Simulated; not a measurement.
# LuGe2, r2SCAN: a self-consistent calculation at fixed positions

Program: an electronic-structure code (development build), plane waves with its own PAW datasets. The cell is a known structure type with other elements put in, then strained and with its atoms displaced. It was generated, and needn't be a real material.

## Input

Lengths are in Å, energies in eV and positions fractional. Keys for the starting density, mixing and convergence are left out.

```yaml
crystal:
  lattice:
    - [1.869094, 3.428705, -0.088446]
    - [-1.949719, 3.475253, -0.041683]
    - [-0.049446, -0.079441, 4.187147]
  atoms:
    - { symbol: Lu, position: [0.989483, 0.000796, 0.992341] }
    - { symbol: Ge, position: [0.333947, 0.321371, 0.506944] }
    - { symbol: Ge, position: [0.627159, 0.688826, 0.525319] }
kpoints:
  mp_grid: { grid: [5, 5, 4], shift: [0.5, 0.5, 0.0] }
magnetization:
  spin_polarized: false
scf:
  occupations: { method: fermi_dirac }
  lower_state_search: "off"
hamiltonian:
  pseudopotentials: { kind: paw }
  xc: r2scan
basis:
  ecutwfc: 500
```

## Result

- Free energy: -23349.4507 eV per cell, -7783.1502 eV per atom (its zero depends on the PAW datasets)
- Energy extrapolated to zero smearing: -23349.4251 eV per cell
- Valence electrons: 53
- k-points at the start of the run: 51
- Spin: not polarised

Electrons near each atom are the smooth valence density's integral over a sphere (radii in Å: Lu 1.40, Ge 1.40). The spheres may overlap, only waves up to 11 Å⁻¹ are summed, and the values aren't ionic charges.

| Atom | Electrons |
|---|---|
| Lu 1 | 22.91 |
| Ge 2 | 13.62 |
| Ge 3 | 13.62 |

Long-wave Fourier components of the smooth valence density, as its integral over the cell times exp(-iG·r), in electrons:

| h k l | d, Å | Re | Im |
|---|---|---|---|
| 0 0 1 | 4.184 | -2.45 | 3.27 |
| 1 1 0 | 3.449 | 8.39 | 0.21 |
| 0 1 0 | 3.375 | 9.95 | 0.18 |
| 1 0 0 | 3.306 | 5.71 | -0.33 |
| 1 1 -1 | 2.713 | 23.9 | 1.70 |
| 1 0 -1 | 2.646 | 27.3 | 2.87 |
| 0 1 1 | 2.631 | 21.9 | -0.14 |
| 0 1 -1 | 2.623 | 23.8 | -0.29 |
| 1 1 1 | 2.613 | 25.1 | 1.61 |
| 1 0 1 | 2.545 | 25.0 | 1.96 |
| 0 0 2 | 2.092 | 27.7 | -1.76 |
| 1 2 0 | 1.992 | 27.0 | 1.55 |
| 2 1 0 | 1.949 | 25.9 | 4.52 |
| 1 -1 0 | 1.909 | 25.4 | 2.94 |

This state isn't known to be the ground state.
